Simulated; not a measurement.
# Nb4Se8Ga, r2SCAN: a self-consistent calculation at fixed positions

Program: an electronic-structure code (development build), plane waves with its own PAW datasets. The cell is a slab in vacuum. It was generated, and needn't be a real material.

## Input

Lengths are in Å, energies in eV and positions fractional. Keys for the starting density, mixing and convergence are left out.

```yaml
crystal:
  lattice:
    - [7.49202, 0.0, 0.0]
    - [-0.470849, -10.439691, 0.0]
    - [0.0, 0.0, 19.18766573]
  atoms:
    - { symbol: Nb, position: [0.190438, 0.801303, 0.55076285] }
    - { symbol: Nb, position: [0.903884, 0.496536, 0.44299292] }
    - { symbol: Nb, position: [0.627161, 0.807404, 0.54986817] }
    - { symbol: Nb, position: [0.408398, 0.005306, 0.47394475] }
    - { symbol: Se, position: [0.655734, 0.020545, 0.55026853] }
    - { symbol: Se, position: [0.388607, 0.77257, 0.4476033] }
    - { symbol: Se, position: [0.117601, 0.030361, 0.5539882] }
    - { symbol: Se, position: [0.902792, 0.255998, 0.46649614] }
    - { symbol: Se, position: [0.661954, 0.542792, 0.54986883] }
    - { symbol: Se, position: [0.390281, 0.263235, 0.45752684] }
    - { symbol: Se, position: [0.139522, 0.536139, 0.55700708] }
    - { symbol: Se, position: [0.881867, 0.763656, 0.45820447] }
    - { symbol: Ga, position: [0.37971, 0.392674, 0.55363747] }
kpoints:
  mp_grid: { grid: [3, 2, 1], shift: [0.0, 0.5, 0.0] }
magnetization:
  spin_polarized: false
scf:
  occupations: { method: fermi_dirac, width: 0.0171 }
  lower_state_search: "off"
hamiltonian:
  pseudopotentials: { kind: paw }
  xc: r2scan
efield:
  axis: 3
  dipole_correction: true
  amplitude: 0.029
basis:
  ecutwfc: 500
```

## Result

- Free energy: -65868.2242 eV per cell, -5066.7865 eV per atom (its zero depends on the PAW datasets)
- Energy extrapolated to zero smearing: -65868.2135 eV per cell
- Valence electrons: 193
- k-points at the start of the run: 3
- Spin: not polarised

Electrons near each atom are the smooth valence density's integral over a sphere (radii in Å: Nb 1.40, Se 1.40, Ga 1.40). The spheres may overlap, only waves up to 11 Å⁻¹ are summed, and the values aren't ionic charges.

| Atom | Electrons |
|---|---|
| Nb 1 | 11.16 |
| Nb 2 | 10.93 |
| Nb 3 | 11.37 |
| Nb 4 | 11.34 |
| Se 5 | 15.42 |
| Se 6 | 15.20 |
| Se 7 | 15.01 |
| Se 8 | 14.82 |
| Se 9 | 14.96 |
| Se 10 | 15.02 |
| Se 11 | 15.01 |
| Se 12 | 15.00 |
| Ga 13 | 11.95 |

Long-wave Fourier components of the smooth valence density, as its integral over the cell times exp(-iG·r), in electrons:

| h k l | d, Å | Re | Im |
|---|---|---|---|
| 0 0 1 | 19.188 | -182 | 9.53 |
| 0 1 0 | 10.440 | 0.61 | 16.7 |
| 0 0 2 | 9.594 | 151 | -16.8 |
| 0 1 1 | 9.170 | -4.98 | -14.4 |
| 0 1 -1 | 9.170 | 2.52 | -16.0 |
| 1 0 0 | 7.484 | -8.03 | -7.33 |
| 0 1 2 | 7.064 | 9.78 | 9.72 |
| 0 1 -2 | 7.064 | -3.98 | 12.2 |
| 1 0 1 | 6.973 | 10.9 | 4.22 |
| 1 0 -1 | 6.973 | 4.67 | 8.95 |
| 0 0 3 | 6.396 | -106 | 20.2 |
| 1 -1 0 | 6.217 | -6.91 | -4.85 |
| 1 1 0 | 5.957 | -16.8 | -5.03 |
| 1 -1 1 | 5.914 | 1.78 | 11.8 |

This state isn't known to be the ground state.
